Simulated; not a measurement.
# SnNbRh, r2SCAN: a self-consistent calculation at fixed positions

Program: an electronic-structure code (development build), plane waves with its own PAW datasets. The cell is strained, with displaced atoms. It was generated, and needn't be a real material.

## Input

Lengths are in Å, energies in eV and positions fractional. Keys for the starting density, mixing and convergence are left out.

```yaml
crystal:
  lattice:
    - [0.068133, 3.024968, 3.152192]
    - [3.20436, 0.023868, 3.196456]
    - [3.201866, 3.066738, 0.026363]
  atoms:
    - { symbol: Sn, position: [0.289897, 0.224093, 0.256319] }
    - { symbol: Nb, position: [0.976717, 0.998854, 0.997042] }
    - { symbol: Rh, position: [0.500092, 0.513743, 0.506102] }
kpoints:
  mp_grid: { grid: [5, 5, 5], shift: [0.0, 0.5, 0.0] }
magnetization:
  spin_polarized: false
scf:
  occupations: { method: fermi_dirac }
  lower_state_search: "off"
hamiltonian:
  pseudopotentials: { kind: paw }
  xc: r2scan
basis:
  ecutwfc: 500
```

## Result

- Free energy: -17016.0882 eV per cell, -5672.0294 eV per atom (its zero depends on the PAW datasets)
- Energy extrapolated to zero smearing: -17016.0386 eV per cell
- Valence electrons: 44
- k-points at the start of the run: 63
- Spin: not polarised

Electrons near each atom are the smooth valence density's integral over a sphere (radii in Å: Sn 1.40, Nb 1.40, Rh 1.40). The spheres may overlap, only waves up to 11 Å⁻¹ are summed, and the values aren't ionic charges.

| Atom | Electrons |
|---|---|
| Sn 1 | 12.82 |
| Nb 2 | 11.27 |
| Rh 3 | 16.27 |

Long-wave Fourier components of the smooth valence density, as the integral over the cell of the density times exp(-iG·r), in electrons:

| h k l | d, Å | Re | Im |
|---|---|---|---|
| 1 1 1 | 3.647 | -3.05 | 12.4 |
| 0 1 0 | 3.609 | -2.67 | -8.14 |
| 0 0 1 | 3.608 | -4.62 | -8.76 |
| 1 0 0 | 3.543 | -6.66 | -7.78 |
| 0 1 1 | 3.168 | 9.70 | -2.28 |
| 1 1 0 | 3.160 | 9.61 | 0.89 |
| 1 0 1 | 3.033 | 9.57 | 3.11 |
| 1 2 1 | 2.263 | 18.5 | -0.63 |
| 1 1 2 | 2.215 | 17.9 | -1.40 |
| 1 0 -1 | 2.213 | 17.8 | -0.40 |
| 0 1 -1 | 2.195 | 17.8 | 0.77 |
| 2 1 1 | 2.182 | 17.0 | -1.76 |
| 1 -1 0 | 2.168 | 16.9 | -1.10 |
| 1 2 2 | 1.924 | -2.58 | -2.62 |

This state isn't known to be the ground state.
